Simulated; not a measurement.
# Ge2Lu2Au2, PBE: a self-consistent calculation at fixed positions

Program: an electronic-structure code (development build), plane waves with its own PAW datasets. The cell is strained, with displaced atoms. It was generated, and needn't be a real material.

## Input

Lengths are in Å, energies in eV and positions fractional. Keys for the starting density, mixing and convergence are left out.

```yaml
crystal:
  lattice:
    - [4.307176, 0.0013, 0.038614]
    - [-2.152462, 3.749235, -0.080777]
    - [0.062751, -0.115347, 6.879091]
  atoms:
    - { symbol: Ge, position: [0.324643, 0.653446, 0.231707] }
    - { symbol: Ge, position: [0.67911, 0.362341, 0.773002] }
    - { symbol: Lu, position: [0.937703, 0.943395, 0.008588] }
    - { symbol: Lu, position: [0.05541, 0.014137, 0.522503] }
    - { symbol: Au, position: [0.416528, 0.694932, 0.709602] }
    - { symbol: Au, position: [0.734089, 0.374038, 0.189417] }
kpoints:
  mp_grid: { grid: [5, 5, 3], shift: [0.5, 0.5, 0.5] }
magnetization:
  spin_polarized: false
scf:
  occupations: { method: fermi_dirac, width: 0.1014 }
  lower_state_search: "off"
hamiltonian:
  pseudopotentials: { kind: paw }
  xc: pbe
basis:
  ecutwfc: 420
```

## Result

- Free energy: -64355.2324 eV per cell, -10725.8721 eV per atom (its zero depends on the PAW datasets)
- Energy extrapolated to zero smearing: -64355.2093 eV per cell
- Valence electrons: 116
- k-points at the start of the run: 38
- Spin: not polarised

Electrons near each atom are the smooth valence density's integral over a sphere (radii in Å: Ge 1.40, Lu 1.40, Au 1.40). The spheres may overlap, only waves up to 11 Å⁻¹ are summed, and the values aren't ionic charges.

| Atom | Electrons |
|---|---|
| Ge 1 | 13.42 |
| Ge 2 | 13.43 |
| Lu 3 | 23.24 |
| Lu 4 | 22.97 |
| Au 5 | 18.24 |
| Au 6 | 18.31 |

Long-wave Fourier components of the smooth valence density, as the integral over the cell of the density times exp(-iG·r), in electrons:

| h k l | d, Å | Re | Im |
|---|---|---|---|
| 0 0 1 | 6.875 | 5.61 | 2.62 |
| 0 1 0 | 3.748 | 9.57 | 8.90 |
| 1 0 0 | 3.736 | 13.0 | 7.77 |
| 1 -1 0 | 3.733 | 17.0 | -1.63 |
| 0 0 2 | 3.438 | -4.72 | -21.9 |
| 0 1 -1 | 3.338 | -1.44 | -3.59 |
| 1 -1 1 | 3.326 | -5.08 | 5.73 |
| 1 0 -1 | 3.284 | 0.19 | 27.3 |
| 1 0 1 | 3.281 | 1.89 | 11.9 |
| 0 1 1 | 3.246 | -7.84 | 6.33 |
| 1 -1 -1 | 3.237 | -0.66 | -9.22 |
| 0 1 -2 | 2.576 | 44.3 | 0.32 |
| 1 -1 2 | 2.570 | 46.0 | -6.85 |
| 1 0 -2 | 2.531 | 43.9 | -0.97 |

This state isn't known to be the ground state.
